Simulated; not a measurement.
# Cr4F12, PBE +U: a self-consistent calculation at fixed positions

Program: an electronic-structure code (development build), plane waves with its own PAW datasets. The cell matches entry 2102655 of the Crystallography Open Database, at 1.000 times its volume per atom.

## Input

Lengths are in Å, energies in eV and positions fractional. Keys for the starting density, mixing and convergence are left out.

```yaml
crystal:
  lattice:
    - [0.0, 2.76319325, 8.82463844]
    - [-2.39299415, -1.38159662, 8.82463844]
    - [2.39299415, -1.38159662, 8.82463844]
  atoms:
    - { symbol: Cr, position: [0.0, 0.0, 0.0], spin: 3.0 }
    - { symbol: Cr, position: [0.5, 0.5, 0.5], spin: 3.0 }
    - { symbol: Cr, position: [0.25, 0.25, 0.25], spin: 3.0 }
    - { symbol: Cr, position: [0.75, 0.75, 0.75], spin: 3.0 }
    - { symbol: F, position: [0.125, 0.4831, 0.7669] }
    - { symbol: F, position: [0.625, 0.9831, 0.2669] }
    - { symbol: F, position: [0.2669, 0.625, 0.9831] }
    - { symbol: F, position: [0.7669, 0.125, 0.4831] }
    - { symbol: F, position: [0.4831, 0.7669, 0.125] }
    - { symbol: F, position: [0.9831, 0.2669, 0.625] }
    - { symbol: F, position: [0.375, 0.0169, 0.7331] }
    - { symbol: F, position: [0.875, 0.5169, 0.2331] }
    - { symbol: F, position: [0.2331, 0.875, 0.5169] }
    - { symbol: F, position: [0.7331, 0.375, 0.0169] }
    - { symbol: F, position: [0.0169, 0.7331, 0.375] }
    - { symbol: F, position: [0.5169, 0.2331, 0.875] }
kpoints:
  mp_grid: { grid: [5, 5, 5], shift: [0.5, 0.5, 0.5] }
magnetization:
  spin_polarized: true
scf:
  occupations: { method: fermi_dirac }
  lower_state_search: full
hamiltonian:
  pseudopotentials: { kind: paw }
  xc: pbe
  hubbard:
    projectors: all-electron-ortho-atomic
    sites: [{ species: Cr, l: d, u_eff: 1.61 }]
basis:
  ecutwfc: 420
```

## Result

- Free energy: -23216.5828 eV per cell, -1451.0364 eV per atom (its zero depends on the PAW datasets)
- Energy extrapolated to zero smearing: -23216.5828 eV per cell
- Valence electrons: 140
- k-points at the start of the run: 63 (the crystal's symmetry wasn't imposed)
- Spin: collinear
- Total spin moment of the cell: about 0.0 μB

Electrons near each atom are the smooth valence density's integral over a sphere (radii in Å: Cr 1.40, F 0.96). The spheres may overlap, only waves up to 11 Å⁻¹ are summed, and the values aren't ionic charges. The spin moments are the program's own, from other spheres that don't overlap.

| Atom | Electrons | Spin moment, μB |
|---|---|---|
| Cr 1 | 14.42 | -2.33 |
| Cr 2 | 14.42 | -2.33 |
| Cr 3 | 14.42 | 2.33 |
| Cr 4 | 14.42 | 2.33 |
| F 5 | 6.78 | 0.00 |
| F 6 | 6.78 | 0.00 |
| F 7 | 6.78 | 0.00 |
| F 8 | 6.78 | 0.00 |
| F 9 | 6.78 | 0.00 |
| F 10 | 6.78 | 0.00 |
| F 11 | 6.78 | 0.00 |
| F 12 | 6.78 | 0.00 |
| F 13 | 6.78 | 0.00 |
| F 14 | 6.78 | 0.00 |
| F 15 | 6.78 | 0.00 |
| F 16 | 6.78 | 0.00 |

Long-wave Fourier components of the smooth valence density, as its integral over the cell times exp(-iG·r), in electrons:

| h k l | d, Å | Re | Im |
|---|---|---|---|
| 2 1 1 | 3.513 | 46.0 | 0.00 |
| 1 1 2 | 3.513 | 46.0 | 0.00 |
| 1 2 1 | 3.513 | 46.0 | 0.00 |
| 2 3 3 | 2.586 | 28.1 | 0.00 |
| 3 2 3 | 2.586 | 28.1 | 0.00 |
| 3 3 2 | 2.586 | 28.1 | 0.00 |
| 1 0 -1 | 2.393 | 3.77 | 0.00 |
| 1 -1 0 | 2.393 | 3.77 | 0.00 |
| 0 1 -1 | 2.393 | 3.77 | 0.00 |
| 4 4 4 | 2.206 | -23.6 | 0.00 |
| 3 1 2 | 2.103 | -42.6 | 0.00 |
| 3 2 1 | 2.103 | 42.6 | 0.00 |
| 1 2 3 | 2.103 | -42.6 | 0.00 |
| 1 3 2 | 2.103 | 42.6 | 0.00 |

This state isn't known to be the ground state.
